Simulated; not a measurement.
# Au2CrAg, PBE: a self-consistent calculation at fixed positions

Program: an electronic-structure code (development build), plane waves with its own PAW datasets. The cell is a known structure type with other elements put in, at an estimated volume. It was generated, and needn't be a real material.

## Input

Lengths are in Å, energies in eV and positions fractional. Keys for the starting density, mixing and convergence are left out.

```yaml
crystal:
  lattice:
    - [1.780033, 3.083107, 0.0]
    - [-1.780033, 3.083107, 0.0]
    - [-1.780033, 1.027699, 6.412604]
  atoms:
    - { symbol: Au, position: [0.26, 0.48, 0.78] }
    - { symbol: Cr, position: [0.86, 0.28, 0.58] }
    - { symbol: Au, position: [0.13, 0.74, 0.39] }
    - { symbol: Ag, position: [0.0, 0.0, 0.0] }
kpoints:
  mp_grid: { grid: [6, 6, 3], shift: [0.0, 0.5, 0.0] }
magnetization:
  spin_polarized: false
scf:
  occupations: { method: cold, width: 0.185 }
  lower_state_search: "off"
hamiltonian:
  pseudopotentials: { kind: paw }
  xc: pbe
basis:
  ecutwfc: 420
```

## Result

- Free energy: -37261.5665 eV per cell, -9315.3916 eV per atom (its zero depends on the PAW datasets)
- Energy extrapolated to zero smearing: -37261.5528 eV per cell
- Valence electrons: 71
- k-points at the start of the run: 33
- Spin: not polarised

Electrons near each atom are the smooth valence density's integral over a sphere (radii in Å: Au 1.40, Cr 1.40, Ag 1.40). The spheres may overlap, only waves up to 11 Å⁻¹ are summed, and the values aren't ionic charges.

| Atom | Electrons |
|---|---|
| Au 1 | 18.43 |
| Cr 2 | 14.07 |
| Au 3 | 18.22 |
| Ag 4 | 18.44 |

Long-wave Fourier components of the smooth valence density, as its integral over the cell times exp(-iG·r), in electrons:

| h k l | d, Å | Re | Im |
|---|---|---|---|
| 0 0 1 | 6.413 | -3.73 | 11.9 |
| 0 0 2 | 3.206 | 9.25 | 8.37 |
| 0 1 1 | 3.044 | 26.1 | -13.1 |
| 1 0 0 | 3.044 | 26.1 | -13.1 |
| 1 1 0 | 3.044 | 26.1 | 13.1 |
| 0 1 0 | 2.936 | -1.41 | 0.89 |
| 1 0 -1 | 2.936 | -1.41 | 0.89 |
| 1 1 1 | 2.936 | -1.41 | -0.89 |
| 0 1 2 | 2.596 | 3.12 | -4.26 |
| 1 0 1 | 2.596 | 3.12 | -4.26 |
| 1 1 -1 | 2.596 | 3.12 | 4.26 |
| 0 1 -1 | 2.406 | -0.25 | 8.78 |
| 1 0 -2 | 2.406 | -0.25 | 8.78 |
| 1 1 2 | 2.406 | -0.25 | -8.78 |

This state isn't known to be the ground state.
